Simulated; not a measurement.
# C, PBE: a self-consistent calculation at fixed positions

Program: an electronic-structure code (development build), plane waves with its own PAW datasets. The system is an isolated atom, molecule or cluster in a periodic box.

## Input

Lengths are in Å, energies in eV and positions fractional. Keys for the starting density, mixing and convergence are left out.

```yaml
crystal:
  lattice:
    - [6.655847, 0.0, 0.0]
    - [0.0, 6.371789, 0.0]
    - [0.0, 0.0, 5.749009]
  atoms:
    - { symbol: C, position: [0.925424, 0.115289, 0.999157] }
kpoints:
  mp_grid: { grid: [1, 1, 1], shift: [0.0, 0.0, 0.0] }
magnetization:
  spin_polarized: false
scf:
  occupations: { method: fermi_dirac }
  lower_state_search: "off"
hamiltonian:
  pseudopotentials: { kind: paw }
  xc: pbe
basis:
  ecutwfc: 420
```

## Result

- Free energy: -242.0537 eV per cell, -242.0537 eV per atom (its zero depends on the PAW datasets)
- Energy extrapolated to zero smearing: -241.8629 eV per cell
- Valence electrons: 4
- k-points at the start of the run: 1
- Spin: not polarised

Electrons near each atom are the smooth valence density's integral over a sphere (radii in Å: C 1.06). The spheres may overlap, only waves up to 11 Å⁻¹ are summed, and the values aren't ionic charges.

| Atom | Electrons |
|---|---|
| C 1 | 2.87 |

Long-wave Fourier components of the smooth valence density, as its integral over the cell times exp(-iG·r), in electrons:

| h k l | d, Å | Re | Im |
|---|---|---|---|
| 1 0 0 | 6.656 | 3.09 | 1.56 |
| 0 1 0 | 6.372 | 2.56 | -2.26 |
| 0 0 1 | 5.749 | 3.31 | 0.02 |
| 1 1 0 | 4.603 | 2.88 | -0.75 |
| 1 -1 0 | 4.603 | 1.10 | 2.77 |
| 1 0 1 | 4.351 | 2.57 | 1.32 |
| 1 0 -1 | 4.351 | 2.59 | 1.29 |
| 0 1 1 | 4.268 | 2.15 | -1.88 |
| 0 1 -1 | 4.268 | 2.13 | -1.91 |
| 1 1 1 | 3.593 | 2.43 | -0.62 |
| 1 1 -1 | 3.593 | 2.43 | -0.65 |
| 1 -1 1 | 3.593 | 0.92 | 2.34 |
| 1 -1 -1 | 3.593 | 0.94 | 2.33 |
| 2 0 0 | 3.328 | 1.38 | 1.87 |

This state isn't known to be the ground state.
